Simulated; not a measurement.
# In2Se4Tl2, PBEsol: a self-consistent calculation at fixed positions

Program: an electronic-structure code (development build), plane waves with its own PAW datasets. The cell is a known structure type with other elements put in, at an estimated volume, with no exact symmetry. It was generated, and needn't be a real material.

## Input

Lengths are in Å, energies in eV and positions fractional. Keys for the starting density, mixing and convergence are left out.

```yaml
crystal:
  lattice:
    - [-4.10366203, 4.08601371, 3.38637841]
    - [4.15211716, -4.0369156, 3.38561908]
    - [4.04535357, 3.97860614, -3.32843408]
  atoms:
    - { symbol: In, position: [0.758014, 0.228777, 0.423162] }
    - { symbol: In, position: [0.304949, 0.801946, 0.511668] }
    - { symbol: Se, position: [0.704419, 0.178957, 0.793129] }
    - { symbol: Se, position: [0.213265, 0.287805, 0.501866] }
    - { symbol: Se, position: [0.258263, 0.791381, 0.149578] }
    - { symbol: Se, position: [0.7887, 0.651589, 0.490436] }
    - { symbol: Tl, position: [0.251681, 0.263177, 0.050556] }
    - { symbol: Tl, position: [0.728185, 0.728315, 0.974149] }
kpoints:
  mp_grid: { grid: [4, 4, 3], shift: [0.5, 0.0, 0.0] }
magnetization:
  spin_polarized: false
scf:
  occupations: { method: fermi_dirac }
  lower_state_search: "off"
hamiltonian:
  pseudopotentials: { kind: paw }
  xc: pbesol
basis:
  ecutwfc: 420
```

## Result

- Free energy: -55340.9588 eV per cell, -6917.6199 eV per atom (its zero depends on the PAW datasets)
- Energy extrapolated to zero smearing: -55340.9565 eV per cell
- Valence electrons: 116
- k-points at the start of the run: 24
- Spin: not polarised

Electrons near each atom are the smooth valence density's integral over a sphere (radii in Å: In 1.40, Se 1.40, Tl 1.40). The spheres may overlap, only waves up to 11 Å⁻¹ are summed, and the values aren't ionic charges.

| Atom | Electrons |
|---|---|
| In 1 | 11.39 |
| In 2 | 11.64 |
| Se 3 | 15.10 |
| Se 4 | 14.83 |
| Se 5 | 15.10 |
| Se 6 | 14.86 |
| Tl 7 | 11.19 |
| Tl 8 | 11.16 |

Long-wave Fourier components of the smooth valence density, as the integral over the cell of the density times exp(-iG·r), in electrons:

| h k l | d, Å | Re | Im |
|---|---|---|---|
| 1 -1 0 | 5.790 | -6.17 | -2.10 |
| 0 0 1 | 5.707 | -16.0 | -4.27 |
| 0 1 0 | 5.257 | 0.75 | -1.83 |
| 1 0 0 | 5.223 | -2.61 | -0.09 |
| 1 0 -1 | 5.184 | 15.9 | 0.32 |
| 0 1 -1 | 5.148 | -5.16 | 3.39 |
| 1 -1 -1 | 4.098 | 8.10 | 2.08 |
| 1 -1 1 | 4.032 | 0.38 | 1.64 |
| 1 1 -1 | 3.385 | 12.6 | 9.58 |
| 1 -2 0 | 3.238 | -37.5 | 8.49 |
| 0 1 1 | 3.227 | 19.1 | 7.74 |
| 2 -1 -1 | 3.221 | -32.8 | 3.83 |
| 2 -1 0 | 3.214 | 17.7 | -4.02 |
| 1 0 1 | 3.202 | -23.5 | -6.41 |

This state isn't known to be the ground state.
